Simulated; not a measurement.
# K6Bi2, a composed functional: a self-consistent calculation at fixed positions

Program: an electronic-structure code (development build), plane waves with its own PAW datasets. The cell is a crystal's, with a point defect. It was generated, and needn't be a real material.

## Input

Lengths are in Å, energies in eV and positions fractional. Keys for the starting density, mixing and convergence are left out.

```yaml
crystal:
  lattice:
    - [3.095485, 5.358896, 0.005138]
    - [-3.096422, 5.359437, 0.004115]
    - [0.00181, 0.009453, 10.961572]
  atoms:
    - { symbol: K, position: [0.374464, 0.313773, 0.259533] }
    - { symbol: Bi, position: [0.663302, 0.662065, 0.756931] }
    - { symbol: K, position: [0.945171, 0.040206, 0.246255] }
    - { symbol: K, position: [0.000271, 0.967504, 0.743736] }
    - { symbol: K, position: [0.340436, 0.309498, 0.57661] }
    - { symbol: K, position: [0.662781, 0.649532, 0.095495] }
    - { symbol: Bi, position: [0.334935, 0.342873, 0.933696] }
    - { symbol: K, position: [0.683796, 0.640412, 0.427013] }
kpoints:
  mp_grid: { grid: [2, 2, 1], shift: [0, 0, 0] }
magnetization:
  spin_polarized: false
scf:
  occupations: { method: cold, width: 0.0132 }
hamiltonian:
  pseudopotentials: { kind: paw }
  xc:
    exchange: pbe
    correlation: pbe
    exx: { coeff: 0.494, omega: 0.329 }
basis:
  ecutwfc: 420
```

## Result

The hybrid ran on the mesh above. Its free energy and density were then corrected to a 4×4×2 mesh, by adding the change that a PBE run showed between the two meshes.

- Free energy: -34043.4344 eV per cell, -4255.4293 eV per atom (its zero depends on the PAW datasets)
- Valence electrons: 84
- k-points at the start of the run: 4
- Spin: not polarised

Electrons near each atom are the smooth valence density's integral over a sphere (radii in Å: K 1.40, Bi 1.40). The spheres may overlap, only waves up to 11 Å⁻¹ are summed, and the values aren't ionic charges.

| Atom | Electrons |
|---|---|
| K 1 | 7.88 |
| Bi 2 | 12.76 |
| K 3 | 7.85 |
| K 4 | 7.83 |
| K 5 | 7.82 |
| K 6 | 7.83 |
| Bi 7 | 12.70 |
| K 8 | 7.86 |

Long-wave Fourier components of the smooth valence density, as the integral over the cell of the density times exp(-iG·r), in electrons:

| h k l | d, Å | Re | Im |
|---|---|---|---|
| 0 0 1 | 10.962 | 5.01 | 7.15 |
| 0 0 2 | 5.481 | -14.3 | 3.14 |
| 0 1 0 | 5.362 | -13.2 | -1.94 |
| 1 0 0 | 5.361 | -14.0 | 3.87 |
| 1 1 0 | 5.359 | -9.53 | 1.55 |
| 1 0 1 | 4.818 | -2.43 | -5.64 |
| 1 1 1 | 4.818 | 2.17 | 0.27 |
| 0 1 1 | 4.818 | -10.1 | -5.51 |
| 0 1 -1 | 4.816 | 3.57 | 0.15 |
| 1 0 -1 | 4.814 | -2.97 | -2.39 |
| 1 1 -1 | 4.811 | -3.54 | 7.91 |
| 1 1 2 | 3.835 | -15.7 | 3.30 |
| 1 0 2 | 3.835 | -7.82 | -11.1 |
| 0 1 2 | 3.834 | -10.5 | -9.97 |

This state isn't known to be the ground state.
